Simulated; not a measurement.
# Pb2Ti2O6, r2SCAN: a self-consistent calculation at fixed positions

Program: an electronic-structure code (development build), plane waves with its own PAW datasets. The cell matches entry 9011192 of the Crystallography Open Database, at 0.996 times its volume per atom.

## Input

Lengths are in Å, energies in eV and positions fractional. Keys for the starting density, mixing and convergence are left out.

```yaml
crystal:
  lattice:
    - [3.89938276, 0.0, 0.0]
    - [0.0, 7.79876553, 0.0]
    - [0.0, 0.0, 4.15002171]
  atoms:
    - { symbol: Pb, position: [0.0, 0.0, 0.0] }
    - { symbol: Pb, position: [0.0, 0.5, 0.0] }
    - { symbol: Ti, position: [0.5, 0.25, 0.539] }
    - { symbol: Ti, position: [0.5, 0.75, 0.539] }
    - { symbol: O, position: [0.5, 0.25, 0.114] }
    - { symbol: O, position: [0.5, 0.75, 0.114] }
    - { symbol: O, position: [0.5, 0.0, 0.617] }
    - { symbol: O, position: [0.5, 0.5, 0.617] }
    - { symbol: O, position: [0.0, 0.25, 0.617] }
    - { symbol: O, position: [0.0, 0.75, 0.617] }
kpoints:
  mp_grid: { grid: [5, 3, 4], shift: [0.0, 0.5, 0.0] }
magnetization:
  spin_polarized: true
scf:
  occupations: { method: fermi_dirac }
hamiltonian:
  pseudopotentials: { kind: paw }
  xc: r2scan
basis:
  ecutwfc: 500
```

## Result

- Free energy: -32271.7725 eV per cell, -3227.1773 eV per atom (its zero depends on the PAW datasets)
- Energy extrapolated to zero smearing: -32271.7725 eV per cell
- Valence electrons: 88
- k-points at the start of the run: 18
- Spin: collinear, with every site's spin moment under 0.01 μB

Electrons near each atom are the smooth valence density's integral over a sphere (radii in Å: Pb 1.40, Ti 1.40, O 0.95). The spheres may overlap, only waves up to 11 Å⁻¹ are summed, and the values aren't ionic charges.

| Atom | Electrons |
|---|---|
| Pb 1 | 11.83 |
| Pb 2 | 11.83 |
| Ti 3 | 12.01 |
| Ti 4 | 12.01 |
| O 5 | 5.74 |
| O 6 | 5.74 |
| O 7 | 5.75 |
| O 8 | 5.75 |
| O 9 | 5.75 |
| O 10 | 5.75 |

Long-wave Fourier components of the smooth valence density, as its integral over the cell times exp(-iG·r), in electrons:

| h k l | d, Å | Re | Im |
|---|---|---|---|
| 0 0 1 | 4.150 | -5.39 | 11.3 |
| 0 2 0 | 3.899 | -8.65 | 0.00 |
| 1 0 0 | 3.899 | -8.65 | 0.00 |
| 0 2 1 | 2.842 | 20.8 | 2.38 |
| 0 2 -1 | 2.842 | 20.8 | -2.38 |
| 1 0 1 | 2.842 | 20.8 | 2.38 |
| 1 0 -1 | 2.842 | 20.8 | -2.38 |
| 1 2 0 | 2.757 | 18.4 | 0.00 |
| 1 -2 0 | 2.757 | 18.4 | 0.00 |
| 1 2 1 | 2.297 | 16.1 | -11.9 |
| 1 2 -1 | 2.297 | 16.1 | 11.9 |
| 1 -2 1 | 2.297 | 16.1 | -11.9 |
| 1 -2 -1 | 2.297 | 16.1 | 11.9 |
| 0 0 2 | 2.075 | 20.1 | -23.9 |

This state isn't known to be the ground state.
